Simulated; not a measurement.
# Lu2O6B2, a composed functional: a self-consistent calculation at fixed positions

Program: an electronic-structure code (development build), plane waves with its own PAW datasets. The cell is strained, with displaced atoms. It was generated, and needn't be a real material.

## Input

Lengths are in Å, energies in eV and positions fractional. Keys for the starting density, mixing and convergence are left out.

```yaml
crystal:
  lattice:
    - [2.393557, 4.148861, -0.000739]
    - [-2.393016, 4.148549, -0.000206]
    - [-2.393782, 1.382142, 5.26139]
  atoms:
    - { symbol: Lu, position: [0.98833, 0.011892, 0.995192] }
    - { symbol: Lu, position: [0.49964, 0.005534, 0.493628] }
    - { symbol: O, position: [0.962991, 0.790578, 0.734117] }
    - { symbol: O, position: [0.257046, 0.230173, 0.744415] }
    - { symbol: O, position: [0.52452, 0.496437, 0.753325] }
    - { symbol: O, position: [0.020257, 0.226484, 0.242341] }
    - { symbol: O, position: [0.750293, 0.784636, 0.256673] }
    - { symbol: O, position: [0.475936, 0.500173, 0.245578] }
    - { symbol: B, position: [0.252244, 0.501796, 0.753649] }
    - { symbol: B, position: [0.747938, 0.482888, 0.253191] }
kpoints:
  mp_grid: { grid: [5, 5, 4], shift: [0.0, 0.5, 0.0] }
magnetization:
  spin_polarized: false
scf:
  occupations: { method: fermi_dirac }
  lower_state_search: "off"
hamiltonian:
  pseudopotentials: { kind: paw }
  xc:
    exchange: { pbe: { weight: 1.0, kappa: 0.762, mu: 0.1362 } }
    correlation: pbe
basis:
  ecutwfc: 420
```

## Result

- Free energy: -32913.6720 eV per cell, -3291.3672 eV per atom (its zero depends on the PAW datasets)
- Energy extrapolated to zero smearing: -32913.6720 eV per cell
- Valence electrons: 92
- k-points at the start of the run: 51
- Spin: not polarised

Electrons near each atom are the smooth valence density's integral over a sphere (radii in Å: Lu 1.40, O 0.95, B 1.15). The spheres may overlap, only waves up to 11 Å⁻¹ are summed, and the values aren't ionic charges.

| Atom | Electrons |
|---|---|
| Lu 1 | 23.20 |
| Lu 2 | 23.27 |
| O 3 | 5.96 |
| O 4 | 5.98 |
| O 5 | 6.02 |
| O 6 | 6.01 |
| O 7 | 5.88 |
| O 8 | 6.03 |
| B 9 | 6.24 |
| B 10 | 6.00 |

Long-wave Fourier components of the smooth valence density, as the integral over the cell of the density times exp(-iG·r), in electrons:

| h k l | d, Å | Re | Im |
|---|---|---|---|
| 0 0 1 | 5.261 | -0.45 | -0.21 |
| 1 1 0 | 4.013 | 0.47 | 1.46 |
| 1 0 0 | 4.010 | -0.39 | 1.97 |
| 0 1 1 | 4.010 | -0.41 | -1.73 |
| 1 1 1 | 3.672 | 28.5 | -0.27 |
| 1 0 -1 | 3.671 | 27.7 | 0.21 |
| 0 1 0 | 3.670 | 28.6 | -2.52 |
| 1 1 -1 | 2.860 | 42.4 | -2.19 |
| 0 1 2 | 2.858 | 40.9 | 0.71 |
| 1 0 1 | 2.858 | 41.0 | 1.94 |
| 0 0 2 | 2.631 | 4.93 | 1.09 |
| 1 0 -2 | 2.512 | 0.92 | 2.09 |
| 1 1 2 | 2.512 | -0.04 | -0.50 |
| 0 1 -1 | 2.511 | -0.40 | -1.10 |

This state isn't known to be the ground state.
